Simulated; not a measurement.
# Li2SnZn, PBE: a self-consistent calculation at fixed positions

Program: an electronic-structure code (development build), plane waves with its own PAW datasets. The cell is strained, with displaced atoms. It was generated, and needn't be a real material.

## Input

Lengths are in Å, energies in eV and positions fractional. Keys for the starting density, mixing and convergence are left out.

```yaml
crystal:
  lattice:
    - [0.036631, 3.271665, 3.259548]
    - [3.254695, -0.001237, 3.297416]
    - [3.22716, 3.281998, 0.026299]
  atoms:
    - { symbol: Li, position: [0.277673, 0.217387, 0.226831] }
    - { symbol: Li, position: [0.735811, 0.745275, 0.772997] }
    - { symbol: Sn, position: [0.990286, 0.981727, 0.017844] }
    - { symbol: Zn, position: [0.458931, 0.49856, 0.499465] }
kpoints:
  mp_grid: { grid: [5, 5, 5], shift: [0.0, 0.5, 0.0] }
magnetization:
  spin_polarized: false
scf:
  occupations: { method: fermi_dirac }
  lower_state_search: "off"
hamiltonian:
  pseudopotentials: { kind: paw }
  xc: pbe
basis:
  ecutwfc: 420
```

## Result

- Free energy: -9753.6120 eV per cell, -2438.4030 eV per atom (its zero depends on the PAW datasets)
- Energy extrapolated to zero smearing: -9753.5845 eV per cell
- Valence electrons: 32
- k-points at the start of the run: 63
- Spin: not polarised

Electrons near each atom are the smooth valence density's integral over a sphere (radii in Å: Li 1.40, Sn 1.40, Zn 1.40). The spheres may overlap, only waves up to 11 Å⁻¹ are summed, and the values aren't ionic charges.

| Atom | Electrons |
|---|---|
| Li 1 | 2.84 |
| Li 2 | 2.84 |
| Sn 3 | 12.27 |
| Zn 4 | 11.02 |

Long-wave Fourier components of the smooth valence density, as its integral over the cell times exp(-iG·r), in electrons:

| h k l | d, Å | Re | Im |
|---|---|---|---|
| 0 1 0 | 3.784 | 0.61 | 1.07 |
| 1 1 1 | 3.782 | 0.19 | -1.94 |
| 0 0 1 | 3.741 | 0.85 | -1.11 |
| 1 0 0 | 3.725 | -0.01 | -1.78 |
| 1 0 1 | 3.277 | 13.4 | 2.01 |
| 1 1 0 | 3.265 | 13.2 | 3.57 |
| 0 1 1 | 3.222 | 13.7 | -0.32 |
| 0 1 -1 | 2.317 | 16.4 | 1.81 |
| 1 2 1 | 2.316 | 16.0 | 3.67 |
| 2 1 1 | 2.309 | 15.4 | 4.47 |
| 1 1 2 | 2.301 | 16.1 | 1.86 |
| 1 -1 0 | 2.294 | 16.0 | 0.93 |
| 1 0 -1 | 2.271 | 15.8 | 2.69 |
| 1 2 0 | 1.979 | -1.30 | -0.27 |

This state isn't known to be the ground state.
